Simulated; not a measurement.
# TbO4BrBi2, PBE: a self-consistent calculation at fixed positions

Program: an electronic-structure code (development build), plane waves with its own PAW datasets. The cell is strained, with displaced atoms. It was generated, and needn't be a real material.

## Input

Lengths are in Å, energies in eV and positions fractional. Keys for the starting density, mixing and convergence are left out.

```yaml
crystal:
  lattice:
    - [3.962666, -0.003626, -0.017755]
    - [-0.003626, 3.932903, -0.015845]
    - [-0.041902, -0.037394, 9.267793]
  atoms:
    - { symbol: Tb, position: [0.014355, 0.059913, 0.011962] }
    - { symbol: O, position: [0.5242, 0.964526, 0.834221] }
    - { symbol: O, position: [0.963884, 0.45983, 0.85418] }
    - { symbol: O, position: [0.505654, 0.016256, 0.132734] }
    - { symbol: O, position: [0.955337, 0.552076, 0.163225] }
    - { symbol: Br, position: [0.96756, 0.02537, 0.482866] }
    - { symbol: Bi, position: [0.524039, 0.483283, 0.716913] }
    - { symbol: Bi, position: [0.475667, 0.567741, 0.255115] }
kpoints:
  mp_grid: { grid: [5, 5, 2], shift: [0.5, 0.5, 0.0] }
magnetization:
  spin_polarized: true
  magnetic_field: 11.14
scf:
  occupations: { method: fermi_dirac }
hamiltonian:
  pseudopotentials: { kind: paw }
  xc: pbe
basis:
  ecutwfc: 420
```

## Result

- Free energy: -39794.2902 eV per cell, -4974.2863 eV per atom (its zero depends on the PAW datasets)
- Energy extrapolated to zero smearing: -39794.2219 eV per cell
- Valence electrons: 80
- k-points at the start of the run: 26
- Spin: collinear
- Total spin moment of the cell: about 6.0 μB

Electrons near each atom are the smooth valence density's integral over a sphere (radii in Å: Tb 1.40, O 0.95, Br 1.40, Bi 1.40). The spheres may overlap, only waves up to 11 Å⁻¹ are summed, and the values aren't ionic charges. The spin moments are the program's own, from other spheres that don't overlap.

| Atom | Electrons | Spin moment, μB |
|---|---|---|
| Tb 1 | 16.82 | 5.81 |
| O 2 | 5.63 | 0.01 |
| O 3 | 5.67 | 0.02 |
| O 4 | 5.74 | 0.01 |
| O 5 | 5.74 | 0.01 |
| Br 6 | 6.06 | 0.00 |
| Bi 7 | 12.70 | 0.00 |
| Bi 8 | 12.84 | 0.00 |

Long-wave Fourier components of the smooth valence density, as its integral over the cell times exp(-iG·r), in electrons:

| h k l | d, Å | Re | Im |
|---|---|---|---|
| 0 0 1 | 9.267 | 21.5 | -1.89 |
| 0 0 2 | 4.634 | -8.55 | -5.02 |
| 1 0 0 | 3.962 | -1.91 | 3.16 |
| 0 1 0 | 3.933 | -1.50 | -1.71 |
| 1 0 -1 | 3.655 | 14.2 | 1.78 |
| 1 0 1 | 3.632 | 8.18 | -2.28 |
| 0 1 -1 | 3.631 | 5.69 | -2.69 |
| 0 1 1 | 3.610 | 16.4 | -4.89 |
| 0 0 3 | 3.089 | -3.02 | -3.31 |
| 1 0 -2 | 3.025 | 28.7 | -4.04 |
| 0 1 -2 | 3.010 | 28.3 | -8.52 |
| 1 0 2 | 2.998 | 28.3 | 1.06 |
| 0 1 2 | 2.986 | 28.0 | -7.27 |
| 1 -1 0 | 2.794 | 9.66 | 5.04 |

This state isn't known to be the ground state. An open f shell has many self-consistent states, and a run often ends in a higher one.
